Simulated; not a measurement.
# B5C10N5S4Sn4, r2SCAN: a self-consistent calculation at fixed positions

Program: an electronic-structure code (development build), plane waves with its own PAW datasets. The cell is a stack of two films. It was generated, and needn't be a real material.

## Input

Lengths are in Å, energies in eV and positions fractional. Keys for the starting density, mixing and convergence are left out.

```yaml
crystal:
  lattice:
    - [4.94828, 0.002518, -0.081131]
    - [-0.001912, -3.747513, 0.068164]
    - [-0.27213, -0.301122, 17.130288]
  atoms:
    - { symbol: B, position: [0.768864, 0.853724, 0.053493] }
    - { symbol: B, position: [0.175012, 0.840521, 0.124015] }
    - { symbol: B, position: [0.574606, 0.839324, 0.197604] }
    - { symbol: B, position: [0.980986, 0.838025, 0.26821] }
    - { symbol: B, position: [0.373873, 0.848334, 0.342687] }
    - { symbol: C, position: [0.579186, 0.584505, 0.016574] }
    - { symbol: C, position: [0.9682, 0.584781, 0.088017] }
    - { symbol: C, position: [0.376195, 0.59039, 0.1602] }
    - { symbol: C, position: [0.776008, 0.586737, 0.23252] }
    - { symbol: C, position: [0.174533, 0.585979, 0.305079] }
    - { symbol: C, position: [0.062518, 0.352232, 0.018294] }
    - { symbol: C, position: [0.469065, 0.355025, 0.089125] }
    - { symbol: C, position: [0.869452, 0.359416, 0.160236] }
    - { symbol: C, position: [0.283181, 0.342115, 0.232795] }
    - { symbol: C, position: [0.679317, 0.344917, 0.305041] }
    - { symbol: "N", position: [0.277326, 0.110255, 0.051752] }
    - { symbol: "N", position: [0.66676, 0.100613, 0.124301] }
    - { symbol: "N", position: [0.069158, 0.107277, 0.197233] }
    - { symbol: "N", position: [0.481492, 0.100451, 0.270941] }
    - { symbol: "N", position: [0.877195, 0.095117, 0.342588] }
    - { symbol: S, position: [0.735595, 0.351123, 0.902211] }
    - { symbol: S, position: [0.242298, 0.856148, 0.777084] }
    - { symbol: S, position: [0.274424, 0.344824, 0.593496] }
    - { symbol: S, position: [0.778892, 0.850075, 0.470114] }
    - { symbol: Sn, position: [0.387523, 0.353067, 0.452683] }
    - { symbol: Sn, position: [0.875659, 0.853068, 0.617666] }
    - { symbol: Sn, position: [0.628902, 0.353904, 0.760389] }
    - { symbol: Sn, position: [0.140291, 0.842506, 0.919383] }
kpoints:
  mp_grid: { grid: [4, 5, 1], shift: [0.0, 0.5, 0.5] }
magnetization:
  spin_polarized: false
scf:
  occupations: { method: gaussian, width: 0.0897 }
  lower_state_search: "off"
hamiltonian:
  pseudopotentials: { kind: paw }
  xc: r2scan
basis:
  ecutwfc: 500
```

## Result

- Free energy: -32982.9908 eV per cell, -1177.9640 eV per atom (its zero depends on the PAW datasets)
- Energy extrapolated to zero smearing: -32982.9685 eV per cell
- Valence electrons: 160
- k-points at the start of the run: 11
- Spin: not polarised

Electrons near each atom are the smooth valence density's integral over a sphere (radii in Å: B 1.15, C 1.06, N 1.02, S 1.32, Sn 1.40). The spheres may overlap, only waves up to 11 Å⁻¹ are summed, and the values aren't ionic charges.

| Atom | Electrons |
|---|---|
| B 1 | 3.79 |
| B 2 | 4.09 |
| B 3 | 4.25 |
| B 4 | 4.23 |
| B 5 | 3.14 |
| C 6 | 3.87 |
| C 7 | 4.69 |
| C 8 | 4.72 |
| C 9 | 4.70 |
| C 10 | 4.28 |
| C 11 | 4.07 |
| C 12 | 4.71 |
| C 13 | 4.63 |
| C 14 | 4.60 |
| C 15 | 4.46 |
| N 16 | 5.39 |
| N 17 | 5.49 |
| N 18 | 5.47 |
| N 19 | 5.53 |
| N 20 | 4.92 |
| S 21 | 5.32 |
| S 22 | 5.31 |
| S 23 | 5.29 |
| S 24 | 5.27 |
| Sn 25 | 12.11 |
| Sn 26 | 12.07 |
| Sn 27 | 12.14 |
| Sn 28 | 12.11 |

Long-wave Fourier components of the smooth valence density, as its integral over the cell times exp(-iG·r), in electrons:

| h k l | d, Å | Re | Im |
|---|---|---|---|
| 0 0 1 | 17.115 | 11.9 | -19.9 |
| 0 0 2 | 8.558 | -5.88 | -8.74 |
| 0 0 3 | 5.705 | -3.26 | 1.35 |
| 1 0 0 | 4.946 | -1.27 | 0.58 |
| 1 0 -1 | 4.793 | 11.2 | -7.78 |
| 1 0 1 | 4.712 | 1.01 | -2.13 |
| 1 0 -2 | 4.344 | -3.53 | -5.14 |
| 0 0 4 | 4.279 | 1.93 | 0.73 |
| 1 0 2 | 4.224 | 12.6 | -15.6 |
| 1 0 -3 | 3.798 | 6.56 | -19.0 |
| 0 1 0 | 3.746 | -0.46 | -7.17 |
| 0 1 1 | 3.687 | -7.71 | 3.51 |
| 1 0 3 | 3.679 | 12.7 | 24.8 |
| 0 1 -1 | 3.632 | 7.86 | 2.86 |

This state isn't known to be the ground state.
